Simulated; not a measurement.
# Na4Zr2Se6S, r2SCAN: a self-consistent calculation at fixed positions

Program: an electronic-structure code (development build), plane waves with its own PAW datasets. The cell is a crystal's, with a point defect. It was generated, and needn't be a real material.

## Input

Lengths are in Å, energies in eV and positions fractional. Keys for the starting density, mixing and convergence are left out.

```yaml
crystal:
  lattice:
    - [6.95984, 0.066794, 0.072882]
    - [3.422, -5.970352, 0.086119]
    - [2.279355, 0.079398, -6.764101]
  atoms:
    - { symbol: Na, position: [0.995212, 0.001968, 0.997176] }
    - { symbol: Na, position: [0.15862, 0.685119, 0.505835] }
    - { symbol: Na, position: [0.843964, 0.306983, 0.496654] }
    - { symbol: Zr, position: [0.675139, 0.663797, 0.998145] }
    - { symbol: Zr, position: [0.35033, 0.330223, 0.98344] }
    - { symbol: Na, position: [0.493334, 0.001569, 0.512067] }
    - { symbol: Se, position: [0.919498, 0.650063, 0.233316] }
    - { symbol: Se, position: [0.44141, 0.635004, 0.766234] }
    - { symbol: Se, position: [0.073769, 0.354683, 0.782151] }
    - { symbol: Se, position: [0.555386, 0.369827, 0.224559] }
    - { symbol: Se, position: [0.28552, 0.993142, 0.219572] }
    - { symbol: Se, position: [0.71962, 0.999418, 0.774194] }
    - { symbol: S, position: [0.195624, 0.348325, 0.4018] }
kpoints:
  mp_grid: { grid: [3, 3, 3], shift: [0.0, 0.0, 0.0] }
magnetization:
  spin_polarized: false
scf:
  occupations: { method: fermi_dirac }
  lower_state_search: "off"
hamiltonian:
  pseudopotentials: { kind: paw }
  xc: r2scan
basis:
  ecutwfc: 500
```

## Result

- Free energy: -48132.8683 eV per cell, -3702.5283 eV per atom (its zero depends on the PAW datasets)
- Energy extrapolated to zero smearing: -48132.7634 eV per cell
- Valence electrons: 162
- k-points at the start of the run: 14
- Spin: not polarised

Electrons near each atom are the smooth valence density's integral over a sphere (radii in Å: Na 1.40, Zr 1.40, Se 1.40, S 1.32). The spheres may overlap, only waves up to 11 Å⁻¹ are summed, and the values aren't ionic charges.

| Atom | Electrons |
|---|---|
| Na 1 | 8.29 |
| Na 2 | 8.42 |
| Na 3 | 8.37 |
| Zr 4 | 9.91 |
| Zr 5 | 9.95 |
| Na 6 | 8.38 |
| Se 7 | 15.14 |
| Se 8 | 15.19 |
| Se 9 | 15.20 |
| Se 10 | 15.20 |
| Se 11 | 15.16 |
| Se 12 | 15.22 |
| S 13 | 5.48 |

Long-wave Fourier components of the smooth valence density, as its integral over the cell times exp(-iG·r), in electrons:

| h k l | d, Å | Re | Im |
|---|---|---|---|
| 0 0 1 | 6.787 | 12.9 | -0.87 |
| 0 1 0 | 6.002 | -10.1 | -3.22 |
| 1 0 0 | 5.828 | -6.87 | -3.55 |
| 1 1 0 | 5.764 | -10.2 | 1.53 |
| 1 0 1 | 5.201 | -9.98 | 2.73 |
| 1 1 1 | 5.099 | -2.62 | 0.71 |
| 0 1 -1 | 4.535 | -1.16 | -0.30 |
| 0 1 1 | 4.459 | -0.40 | 3.05 |
| 1 1 -1 | 3.918 | 3.55 | -2.35 |
| 1 0 -1 | 3.912 | 2.28 | 4.56 |
| 1 -1 0 | 3.444 | 1.14 | 2.02 |
| 2 1 1 | 3.420 | -3.87 | -3.25 |
| 1 2 0 | 3.405 | -3.34 | 0.75 |
| 0 0 2 | 3.393 | -25.2 | 3.48 |

This state isn't known to be the ground state.
